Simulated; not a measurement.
# FeTi2Se4, a composed functional: a self-consistent calculation at fixed positions

Program: an electronic-structure code (development build), plane waves with its own PAW datasets. The cell is a known structure type with other elements put in, at an estimated volume. It was generated, and needn't be a real material.

## Input

Lengths are in Å, energies in eV and positions fractional. Keys for the starting density, mixing and convergence are left out.

```yaml
crystal:
  lattice:
    - [0.0, 3.596588, 0.0]
    - [6.229412, 0.0, 0.0]
    - [-3.103792, 1.798294, -6.251377]
  atoms:
    - { symbol: Fe, position: [0.0, 0.0, 0.0] }
    - { symbol: Ti, position: [0.25, 0.75, 0.5] }
    - { symbol: Ti, position: [0.75, 0.25, 0.5] }
    - { symbol: Se, position: [0.375, 0.95833, 0.25] }
    - { symbol: Se, position: [0.625, 0.04167, 0.75] }
    - { symbol: Se, position: [0.875, 0.45833, 0.25] }
    - { symbol: Se, position: [0.125, 0.54167, 0.75] }
kpoints:
  mp_grid: { grid: [5, 3, 3], shift: [0.0, 0.5, 0.0] }
magnetization:
  spin_polarized: false
scf:
  occupations: { method: fermi_dirac }
  lower_state_search: "off"
hamiltonian:
  pseudopotentials: { kind: paw }
  xc:
    exchange: { pbe: { weight: 1.0, kappa: 0.807, mu: 0.1566 } }
    correlation: lda
basis:
  ecutwfc: 420
```

## Result

- Free energy: -31394.9198 eV per cell, -4484.9885 eV per atom (its zero depends on the PAW datasets)
- Energy extrapolated to zero smearing: -31394.8034 eV per cell
- Valence electrons: 104
- k-points at the start of the run: 23
- Spin: not polarised

Electrons near each atom are the smooth valence density's integral over a sphere (radii in Å: Fe 1.40, Ti 1.40, Se 1.40). The spheres may overlap, only waves up to 11 Å⁻¹ are summed, and the values aren't ionic charges.

| Atom | Electrons |
|---|---|
| Fe 1 | 15.47 |
| Ti 2 | 10.94 |
| Ti 3 | 10.94 |
| Se 4 | 15.17 |
| Se 5 | 15.17 |
| Se 6 | 15.11 |
| Se 7 | 15.11 |

Long-wave Fourier components of the smooth valence density, as its integral over the cell times exp(-iG·r), in electrons:

| h k l | d, Å | Re | Im |
|---|---|---|---|
| 0 0 1 | 6.251 | -6.16 | 0.00 |
| 0 1 0 | 5.580 | 14.2 | 0.00 |
| 0 1 -1 | 5.572 | 14.3 | 0.00 |
| 0 1 1 | 3.467 | 12.3 | 0.00 |
| 0 1 -2 | 3.461 | 12.3 | 0.00 |
| 1 0 0 | 3.456 | 12.3 | 0.00 |
| 1 0 1 | 3.456 | 12.3 | 0.00 |
| 0 0 2 | 3.126 | -18.1 | 0.00 |
| 1 1 0 | 3.115 | 4.35 | 0.00 |
| 1 -1 1 | 3.115 | 4.35 | 0.00 |
| 0 2 -1 | 3.115 | 4.34 | 0.00 |
| 0 2 0 | 2.790 | 33.3 | 0.00 |
| 1 1 1 | 2.789 | -38.7 | 0.00 |
| 1 -1 0 | 2.789 | -38.6 | 0.00 |

This state isn't known to be the ground state.
